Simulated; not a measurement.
# Ba2CuTaO6, PBE: a self-consistent calculation at fixed positions

Program: an electronic-structure code (development build), plane waves with its own PAW datasets. The cell is a known structure type with other elements put in, then strained and with its atoms displaced. It was generated, and needn't be a real material.

## Input

Lengths are in Å, energies in eV and positions fractional. Keys for the starting density, mixing and convergence are left out.

```yaml
crystal:
  lattice:
    - [0.034358, 5.417484, -0.024813]
    - [5.479719, 0.034358, -0.111125]
    - [2.843278, 2.745177, -4.352454]
  atoms:
    - { symbol: Ba, position: [0.769259, 0.245018, 0.508721] }
    - { symbol: Ba, position: [0.247082, 0.767924, 0.472617] }
    - { symbol: Cu, position: [0.001851, 0.012197, 0.98602] }
    - { symbol: Ta, position: [0.529501, 0.524336, 0.960422] }
    - { symbol: O, position: [0.245698, 0.28173, 0.022438] }
    - { symbol: O, position: [0.249051, 0.782333, 0.008327] }
    - { symbol: O, position: [0.737338, 0.73276, 0.01313] }
    - { symbol: O, position: [0.715531, 0.230103, 0.036504] }
    - { symbol: O, position: [0.297714, 0.284839, 0.444842] }
    - { symbol: O, position: [0.733721, 0.720432, 0.534844] }
kpoints:
  mp_grid: { grid: [4, 4, 4], shift: [0.0, 0.5, 0.0] }
magnetization:
  spin_polarized: false
scf:
  occupations: { method: fermi_dirac }
  lower_state_search: "off"
hamiltonian:
  pseudopotentials: { kind: paw }
  xc: pbe
total_charge: -1
basis:
  ecutwfc: 420
```

## Result

- Free energy: -31855.3917 eV per cell, -3185.5392 eV per atom (its zero depends on the PAW datasets)
- Energy extrapolated to zero smearing: -31855.3380 eV per cell
- Valence electrons: 89
- k-points at the start of the run: 32
- Spin: not polarised

Electrons near each atom are the smooth valence density's integral over a sphere (radii in Å: Ba 1.40, Cu 1.40, Ta 1.40, O 0.95). The spheres may overlap, only waves up to 11 Å⁻¹ are summed, and the values aren't ionic charges.

| Atom | Electrons |
|---|---|
| Ba 1 | 7.51 |
| Ba 2 | 7.51 |
| Cu 3 | 19.18 |
| Ta 4 | 13.02 |
| O 5 | 5.85 |
| O 6 | 5.77 |
| O 7 | 5.84 |
| O 8 | 5.83 |
| O 9 | 5.73 |
| O 10 | 5.85 |

Long-wave Fourier components of the smooth valence density, as its integral over the cell times exp(-iG·r), in electrons:

| h k l | d, Å | Re | Im |
|---|---|---|---|
| 0 1 1 | 4.700 | 5.89 | -0.47 |
| 1 0 1 | 4.596 | 3.48 | 0.79 |
| 1 0 0 | 4.560 | 4.83 | 1.40 |
| 0 1 0 | 4.531 | 6.27 | 0.07 |
| 0 0 1 | 4.282 | 24.5 | -0.39 |
| 1 1 1 | 3.875 | 24.4 | -0.59 |
| 1 -1 0 | 3.828 | 24.3 | -0.52 |
| 1 1 2 | 2.924 | 18.2 | 2.32 |
| 1 -1 -1 | 2.885 | 18.2 | -1.99 |
| 1 1 0 | 2.825 | 17.6 | -2.34 |
| 1 -1 1 | 2.823 | 17.4 | 3.70 |
| 0 2 1 | 2.738 | 18.0 | 2.33 |
| 2 0 1 | 2.708 | 16.5 | -1.82 |
| 0 1 2 | 2.574 | 8.65 | 0.21 |

This state isn't known to be the ground state.
